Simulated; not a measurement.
# Ir4In2Sr4, PBE: a self-consistent calculation at fixed positions

Program: an electronic-structure code (development build), plane waves with its own PAW datasets. The cell is a known structure type with other elements put in, then strained and with its atoms displaced. It was generated, and needn't be a real material.

## Input

Lengths are in Å, energies in eV and positions fractional. Keys for the starting density, mixing and convergence are left out.

```yaml
crystal:
  lattice:
    - [4.978692, 2.923422, -0.070439]
    - [5.057244, -3.058075, -0.03952]
    - [1.935583, 0.016923, -7.96873]
  atoms:
    - { symbol: Ir, position: [0.253996, 0.032589, 0.989051] }
    - { symbol: Ir, position: [0.984217, 0.745011, 0.49745] }
    - { symbol: Ir, position: [0.69599, 0.003111, 0.009268] }
    - { symbol: Ir, position: [0.019503, 0.302794, 0.484687] }
    - { symbol: In, position: [0.113098, 0.87691, 0.771964] }
    - { symbol: In, position: [0.895387, 0.120189, 0.275676] }
    - { symbol: Sr, position: [0.517642, 0.207585, 0.675227] }
    - { symbol: Sr, position: [0.794577, 0.516068, 0.85043] }
    - { symbol: Sr, position: [0.50708, 0.806023, 0.359978] }
    - { symbol: Sr, position: [0.198446, 0.510852, 0.158332] }
kpoints:
  mp_grid: { grid: [4, 4, 3], shift: [0.0, 0.5, 0.0] }
magnetization:
  spin_polarized: false
scf:
  occupations: { method: fermi_dirac }
  lower_state_search: "off"
hamiltonian:
  pseudopotentials: { kind: paw }
  xc: pbe
basis:
  ecutwfc: 420
```

## Result

- Free energy: -73116.0979 eV per cell, -7311.6098 eV per atom (its zero depends on the PAW datasets)
- Energy extrapolated to zero smearing: -73115.9959 eV per cell
- Valence electrons: 134
- k-points at the start of the run: 24
- Spin: not polarised

Electrons near each atom are the smooth valence density's integral over a sphere (radii in Å: Ir 1.40, In 1.40, Sr 1.40). The spheres may overlap, only waves up to 11 Å⁻¹ are summed, and the values aren't ionic charges.

| Atom | Electrons |
|---|---|
| Ir 1 | 16.03 |
| Ir 2 | 16.05 |
| Ir 3 | 15.99 |
| Ir 4 | 15.99 |
| In 5 | 11.69 |
| In 6 | 11.79 |
| Sr 7 | 8.18 |
| Sr 8 | 8.14 |
| Sr 9 | 8.16 |
| Sr 10 | 8.16 |

Long-wave Fourier components of the smooth valence density, as its integral over the cell times exp(-iG·r), in electrons:

| h k l | d, Å | Re | Im |
|---|---|---|---|
| 0 0 1 | 7.947 | 0.11 | -0.78 |
| 0 1 0 | 5.159 | 28.2 | -1.22 |
| 1 0 0 | 5.030 | 29.0 | -0.33 |
| 1 1 0 | 4.862 | -3.20 | 1.35 |
| 1 1 1 | 4.695 | -1.29 | 0.64 |
| 0 1 1 | 4.590 | 17.3 | -1.68 |
| 1 0 1 | 4.540 | -19.1 | -5.20 |
| 0 1 -1 | 4.105 | 24.1 | -2.50 |
| 1 0 -1 | 4.010 | -23.7 | 0.14 |
| 0 0 2 | 3.973 | 22.7 | 9.93 |
| 1 1 -1 | 3.755 | 0.85 | -1.58 |
| 1 1 2 | 3.533 | -3.05 | 0.35 |
| 0 1 2 | 3.351 | 1.90 | 3.46 |
| 1 0 2 | 3.349 | 2.09 | 5.28 |

This state isn't known to be the ground state.
